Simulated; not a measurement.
# Se7K4Si2, r2SCAN: a self-consistent calculation at fixed positions

Program: an electronic-structure code (development build), plane waves with its own PAW datasets. The cell is a known structure type with other elements put in, then strained and with its atoms displaced. It was generated, and needn't be a real material.

## Input

Lengths are in Å, energies in eV and positions fractional. Keys for the starting density, mixing and convergence are left out.

```yaml
crystal:
  lattice:
    - [6.566779, 0.020831, -0.131328]
    - [-3.265349, 5.814942, 0.236221]
    - [-0.202617, -3.597754, 9.803217]
  atoms:
    - { symbol: Se, position: [0.005697, 0.999479, 0.010036] }
    - { symbol: K, position: [0.198827, 0.405896, 0.551815] }
    - { symbol: K, position: [0.789281, 0.611319, 0.424356] }
    - { symbol: Se, position: [0.776615, 0.995265, 0.774965] }
    - { symbol: Se, position: [0.775975, 0.544178, 0.744362] }
    - { symbol: Se, position: [0.22482, 0.998687, 0.780781] }
    - { symbol: Se, position: [0.229916, 0.038901, 0.250506] }
    - { symbol: Se, position: [0.760453, 0.97858, 0.226571] }
    - { symbol: Se, position: [0.198482, 0.434468, 0.225167] }
    - { symbol: Si, position: [0.4619, 0.934823, 0.363258] }
    - { symbol: Si, position: [0.565037, 0.12332, 0.621693] }
    - { symbol: K, position: [0.279661, 0.579317, 0.947568] }
    - { symbol: K, position: [0.658111, 0.34882, 0.062555] }
kpoints:
  mp_grid: { grid: [3, 3, 2], shift: [0.0, 0.0, 0.0] }
magnetization:
  spin_polarized: false
scf:
  occupations: { method: fermi_dirac }
  lower_state_search: "off"
hamiltonian:
  pseudopotentials: { kind: paw }
  xc: r2scan
basis:
  ecutwfc: 500
```

## Result

- Free energy: -45799.6295 eV per cell, -3523.0484 eV per atom (its zero depends on the PAW datasets)
- Energy extrapolated to zero smearing: -45799.4864 eV per cell
- Valence electrons: 156
- k-points at the start of the run: 10
- Spin: not polarised

Electrons near each atom are the smooth valence density's integral over a sphere (radii in Å: Se 1.40, K 1.40, Si 1.40). The spheres may overlap, only waves up to 11 Å⁻¹ are summed, and the values aren't ionic charges.

| Atom | Electrons |
|---|---|
| Se 1 | 14.88 |
| K 2 | 7.80 |
| K 3 | 7.79 |
| Se 4 | 14.84 |
| Se 5 | 14.95 |
| Se 6 | 14.81 |
| Se 7 | 15.02 |
| Se 8 | 14.96 |
| Se 9 | 14.86 |
| Si 10 | 3.19 |
| Si 11 | 3.07 |
| K 12 | 7.81 |
| K 13 | 7.81 |

Long-wave Fourier components of the smooth valence density, as its integral over the cell times exp(-iG·r), in electrons:

| h k l | d, Å | Re | Im |
|---|---|---|---|
| 0 0 1 | 9.898 | 20.2 | -2.96 |
| 1 -1 0 | 5.661 | 24.7 | 0.17 |
| 0 1 -1 | 5.648 | 26.4 | -0.65 |
| 1 0 0 | 5.626 | 21.7 | -0.39 |
| 0 1 0 | 5.527 | 25.9 | -5.34 |
| 1 0 -1 | 5.361 | 28.9 | -2.70 |
| 1 -1 1 | 5.210 | 29.0 | -0.29 |
| 0 0 2 | 4.949 | -46.3 | -0.61 |
| 1 -1 -1 | 4.663 | -9.63 | 7.08 |
| 1 0 1 | 4.526 | -8.03 | -2.47 |
| 0 1 -2 | 4.455 | -13.0 | -6.64 |
| 0 1 1 | 4.283 | 7.34 | -3.85 |
| 1 0 -2 | 4.138 | -2.26 | -3.47 |
| 1 -1 2 | 3.988 | 5.91 | 2.04 |

This state isn't known to be the ground state.
